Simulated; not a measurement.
# ScRu, PBE0: a self-consistent calculation at fixed positions

Program: an electronic-structure code (development build), plane waves with its own PAW datasets. The cell matches entry 1523180 of the Crystallography Open Database, at 1.019 times its volume per atom.

## Input

Lengths are in Å, energies in eV and positions fractional. Keys for the starting density, mixing and convergence are left out.

```yaml
crystal:
  lattice:
    - [3.22342, 0.0, 0.0]
    - [0.0, 3.22342, 0.0]
    - [0.0, 0.0, 3.22342]
  atoms:
    - { symbol: Sc, position: [0.5, 0.5, 0.5] }
    - { symbol: Ru, position: [0.0, 0.0, 0.0], spin: 2.0 }
kpoints:
  mp_grid: { grid: [6, 6, 6], shift: [0, 0, 0] }
magnetization:
  spin_polarized: true
scf:
  occupations: { method: fermi_dirac }
hamiltonian:
  pseudopotentials: { kind: paw }
  xc: pbe0
basis:
  ecutwfc: 420
```

## Result

- Free energy: -8017.3488 eV per cell, -4008.6744 eV per atom (its zero depends on the PAW datasets)
- Energy extrapolated to zero smearing: -8017.3405 eV per cell
- Valence electrons: 27
- k-points at the start of the run: 20
- Spin: collinear
- Total spin moment of the cell: about 0.1 μB

Electrons near each atom are the smooth valence density's integral over a sphere (radii in Å: Sc 1.40, Ru 1.40). The spheres may overlap, only waves up to 11 Å⁻¹ are summed, and the values aren't ionic charges. The spin moments are the program's own, from other spheres that don't overlap.

| Atom | Electrons | Spin moment, μB |
|---|---|---|
| Sc 1 | 9.73 | -0.01 |
| Ru 2 | 15.21 | 0.09 |

Long-wave Fourier components of the smooth valence density, as its integral over the cell times exp(-iG·r), in electrons:

| h k l | d, Å | Re | Im |
|---|---|---|---|
| 0 0 1 | 3.223 | 3.66 | 0.00 |
| 0 1 0 | 3.223 | 3.66 | 0.00 |
| 1 0 0 | 3.223 | 3.66 | 0.00 |
| 0 1 1 | 2.279 | 11.8 | 0.00 |
| 0 1 -1 | 2.279 | 11.8 | 0.00 |
| 1 0 1 | 2.279 | 11.8 | 0.00 |
| 1 0 -1 | 2.279 | 11.8 | 0.00 |
| 1 1 0 | 2.279 | 11.8 | 0.00 |
| 1 -1 0 | 2.279 | 11.8 | 0.00 |
| 1 1 1 | 1.861 | 1.40 | 0.00 |
| 1 1 -1 | 1.861 | 1.40 | 0.00 |
| 1 -1 1 | 1.861 | 1.40 | 0.00 |
| 1 -1 -1 | 1.861 | 1.40 | 0.00 |
| 0 0 2 | 1.612 | 6.44 | 0.00 |

This state isn't known to be the ground state.
